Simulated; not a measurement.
# PbTlMoCl6Eu, PBE: a self-consistent calculation at fixed positions

Program: an electronic-structure code (development build), plane waves with its own PAW datasets. The cell is a crystal's, with a point defect. It was generated, and needn't be a real material.

## Input

Lengths are in Å, energies in eV and positions fractional. Keys for the starting density, mixing and convergence are left out.

```yaml
crystal:
  lattice:
    - [-0.062429, 5.117722, 5.136076]
    - [5.209177, -0.138802, 5.212449]
    - [5.183299, 5.168216, -0.112924]
  atoms:
    - { symbol: Pb, position: [0.75698, 0.759015, 0.720851] }
    - { symbol: Tl, position: [0.245258, 0.16269, 0.254229] }
    - { symbol: Mo, position: [0.512204, 0.508692, 0.475808] }
    - { symbol: Cl, position: [0.264368, 0.691206, 0.789044] }
    - { symbol: Cl, position: [0.694498, 0.311724, 0.731436] }
    - { symbol: Cl, position: [0.739486, 0.25575, 0.291412] }
    - { symbol: Cl, position: [0.289433, 0.712072, 0.282807] }
    - { symbol: Cl, position: [0.732063, 0.683683, 0.26678] }
    - { symbol: Cl, position: [0.250209, 0.314701, 0.714932] }
    - { symbol: Eu, position: [0.975024, 0.989761, 0.017712] }
kpoints:
  mp_grid: { grid: [3, 3, 3], shift: [0.0, 0.0, 0.0] }
magnetization:
  spin_polarized: false
scf:
  occupations: { method: fermi_dirac }
  lower_state_search: "off"
hamiltonian:
  pseudopotentials: { kind: paw }
  xc: pbe
basis:
  ecutwfc: 420
```

## Result

- Free energy: -43550.7511 eV per cell, -4355.0751 eV per atom (its zero depends on the PAW datasets)
- Energy extrapolated to zero smearing: -43550.1947 eV per cell
- Valence electrons: 100
- k-points at the start of the run: 14
- Spin: not polarised

Electrons near each atom are the smooth valence density's integral over a sphere (radii in Å: Pb 1.40, Tl 1.40, Mo 1.40, Cl 1.28, Eu 1.40). The spheres may overlap, only waves up to 11 Å⁻¹ are summed, and the values aren't ionic charges.

| Atom | Electrons |
|---|---|
| Pb 1 | 11.77 |
| Tl 2 | 11.10 |
| Mo 3 | 13.34 |
| Cl 4 | 6.22 |
| Cl 5 | 6.31 |
| Cl 6 | 6.31 |
| Cl 7 | 6.40 |
| Cl 8 | 6.50 |
| Cl 9 | 6.26 |
| Eu 10 | 14.70 |

Long-wave Fourier components of the smooth valence density, as its integral over the cell times exp(-iG·r), in electrons:

| h k l | d, Å | Re | Im |
|---|---|---|---|
| 0 1 0 | 6.124 | -2.17 | 3.80 |
| 0 0 1 | 6.083 | -3.89 | -2.69 |
| 1 0 0 | 6.005 | -2.02 | 3.70 |
| 1 1 1 | 5.910 | -9.16 | -1.19 |
| 1 1 0 | 5.228 | 17.0 | -2.08 |
| 0 1 1 | 5.227 | 15.9 | -5.65 |
| 1 0 1 | 5.209 | 15.4 | -1.82 |
| 0 1 -1 | 3.759 | 28.6 | 6.81 |
| 1 -1 0 | 3.722 | 29.4 | -2.14 |
| 1 0 -1 | 3.710 | 28.3 | -1.96 |
| 1 2 1 | 3.683 | 26.5 | 6.63 |
| 1 1 2 | 3.659 | 27.8 | 13.5 |
| 2 1 1 | 3.625 | 28.2 | 5.03 |
| 1 -1 1 | 3.188 | -3.57 | 1.04 |

This state isn't known to be the ground state.
